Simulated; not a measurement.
# K2Al2Si2O8, PBE: a self-consistent calculation at fixed positions

Program: an electronic-structure code (development build), plane waves with its own PAW datasets. The cell is a slab in vacuum. It was generated, and needn't be a real material.

## Input

Lengths are in Å, energies in eV and positions fractional. Keys for the starting density, mixing and convergence are left out.

```yaml
crystal:
  lattice:
    - [8.807111, 0.0, 0.0]
    - [0.052855, -5.253767, 0.0]
    - [0.0, 0.0, 21.71272211]
  atoms:
    - { symbol: K, position: [0.244685, 0.576977, 0.56940939] }
    - { symbol: K, position: [0.749492, 0.581797, 0.5701571] }
    - { symbol: Al, position: [0.04445, 0.586353, 0.42748555] }
    - { symbol: Al, position: [0.547004, 0.085805, 0.50030533] }
    - { symbol: Si, position: [0.427685, 0.580793, 0.42784496] }
    - { symbol: Si, position: [0.933404, 0.077442, 0.50059152] }
    - { symbol: O, position: [0.489276, 0.884073, 0.43955041] }
    - { symbol: O, position: [0.990795, 0.277224, 0.44196419] }
    - { symbol: O, position: [0.493498, 0.975068, 0.57251445] }
    - { symbol: O, position: [0.992025, 0.793108, 0.48803289] }
    - { symbol: O, position: [0.492219, 0.404067, 0.48570644] }
    - { symbol: O, position: [0.992284, 0.194981, 0.56811886] }
    - { symbol: O, position: [0.250808, 0.582368, 0.43018955] }
    - { symbol: O, position: [0.755151, 0.078125, 0.49873466] }
kpoints:
  mp_grid: { grid: [2, 4, 1], shift: [0.0, 0.0, 0.0] }
magnetization:
  spin_polarized: false
scf:
  occupations: { method: fermi_dirac }
hamiltonian:
  pseudopotentials: { kind: paw }
  xc: pbe
basis:
  ecutwfc: 420
```

## Result

- Free energy: -9970.6468 eV per cell, -712.1891 eV per atom (its zero depends on the PAW datasets)
- Energy extrapolated to zero smearing: -9970.5564 eV per cell
- Valence electrons: 80
- k-points at the start of the run: 6
- Spin: not polarised

Electrons near each atom are the smooth valence density's integral over a sphere (radii in Å: K 1.40, Al 1.40, Si 1.40, O 0.95). The spheres may overlap, only waves up to 11 Å⁻¹ are summed, and the values aren't ionic charges.

| Atom | Electrons |
|---|---|
| K 1 | 7.78 |
| K 2 | 7.80 |
| Al 3 | 3.44 |
| Al 4 | 4.18 |
| Si 5 | 5.86 |
| Si 6 | 7.06 |
| O 7 | 5.78 |
| O 8 | 5.81 |
| O 9 | 5.57 |
| O 10 | 5.88 |
| O 11 | 5.82 |
| O 12 | 5.66 |
| O 13 | 5.88 |
| O 14 | 5.91 |

Long-wave Fourier components of the smooth valence density, as the integral over the cell of the density times exp(-iG·r), in electrons:

| h k l | d, Å | Re | Im |
|---|---|---|---|
| 0 0 1 | 21.713 | -74.3 | 1.84 |
| 0 0 2 | 10.856 | 58.5 | -2.93 |
| 1 0 0 | 8.807 | 0.31 | 0.01 |
| 1 0 1 | 8.161 | -3.91 | -0.22 |
| 1 0 -1 | 8.161 | 2.86 | -1.28 |
| 0 0 3 | 7.238 | -36.9 | 2.69 |
| 1 0 2 | 6.839 | 6.98 | 1.80 |
| 1 0 -2 | 6.839 | -4.84 | 3.69 |
| 1 0 3 | 5.592 | -8.68 | -4.20 |
| 1 0 -3 | 5.592 | 5.30 | -6.57 |
| 0 0 4 | 5.428 | 14.5 | -0.89 |
| 0 1 0 | 5.254 | -4.10 | 2.52 |
| 0 1 1 | 5.106 | 3.62 | -1.36 |
| 0 1 -1 | 5.106 | 2.75 | -2.59 |

This state isn't known to be the ground state.
